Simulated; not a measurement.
# Ge2Ba2Sc2, a composed functional: a self-consistent calculation at fixed positions

Program: an electronic-structure code (development build), plane waves with its own PAW datasets. The cell is a known structure type with other elements put in, at an estimated volume. It was generated, and needn't be a real material.

## Input

Lengths are in Å, energies in eV and positions fractional. Keys for the starting density, mixing and convergence are left out.

```yaml
crystal:
  lattice:
    - [4.625049, 0.0, 0.0]
    - [-2.312525, 4.005415, 0.0]
    - [0.0, 0.0, 10.019037]
  atoms:
    - { symbol: Ge, position: [0.3333, 0.6667, 0.25] }
    - { symbol: Ge, position: [0.6666, 0.3333, 0.75] }
    - { symbol: Ba, position: [0.0, 0.0, 0.0] }
    - { symbol: Ba, position: [0.0, 0.0, 0.5] }
    - { symbol: Sc, position: [0.3333, 0.6667, 0.75] }
    - { symbol: Sc, position: [0.6666, 0.3333, 0.25] }
kpoints:
  mp_grid: { grid: [3, 3, 1], shift: [0, 0, 0] }
magnetization:
  spin_polarized: false
scf:
  occupations: { method: fermi_dirac }
hamiltonian:
  pseudopotentials: { kind: paw }
  xc:
    exchange: pbe
    correlation: pbe
    exx: [{ coeff: 0.268, omega: 0.46 }, { coeff: 0.086 }]
basis:
  ecutwfc: 420
```

## Result

The hybrid ran on the mesh above. Its free energy and density were then corrected to a 5×5×2 mesh, by adding the change that a PBE run showed between the two meshes.

- Free energy: -24774.7207 eV per cell, -4129.1201 eV per atom (its zero depends on the PAW datasets)
- Valence electrons: 70
- k-points at the start of the run: 4
- Spin: not polarised

Electrons near each atom are the smooth valence density's integral over a sphere (radii in Å: Ge 1.40, Ba 1.40, Sc 1.40). The spheres may overlap, only waves up to 11 Å⁻¹ are summed, and the values aren't ionic charges.

| Atom | Electrons |
|---|---|
| Ge 1 | 13.03 |
| Ge 2 | 13.03 |
| Ba 3 | 7.35 |
| Ba 4 | 7.35 |
| Sc 5 | 9.47 |
| Sc 6 | 9.47 |

Long-wave Fourier components of the smooth valence density, as its integral over the cell times exp(-iG·r), in electrons:

| h k l | d, Å | Re | Im |
|---|---|---|---|
| 0 0 2 | 5.010 | -28.8 | 0.00 |
| 0 1 0 | 4.005 | -8.50 | 0.00 |
| 1 0 0 | 4.005 | -8.50 | -0.01 |
| 1 -1 0 | 4.005 | -8.50 | -0.01 |
| 0 1 1 | 3.719 | 6.34 | 0.00 |
| 0 1 -1 | 3.719 | -6.34 | 0.00 |
| 1 0 1 | 3.719 | -6.34 | 0.00 |
| 1 0 -1 | 3.719 | 6.34 | 0.00 |
| 1 -1 1 | 3.719 | 6.34 | 0.00 |
| 1 -1 -1 | 3.719 | -6.34 | 0.00 |
| 0 1 2 | 3.128 | 23.7 | 0.00 |
| 0 1 -2 | 3.128 | 23.7 | 0.00 |
| 1 0 2 | 3.128 | 23.7 | 0.01 |
| 1 0 -2 | 3.128 | 23.7 | 0.01 |

This state isn't known to be the ground state.
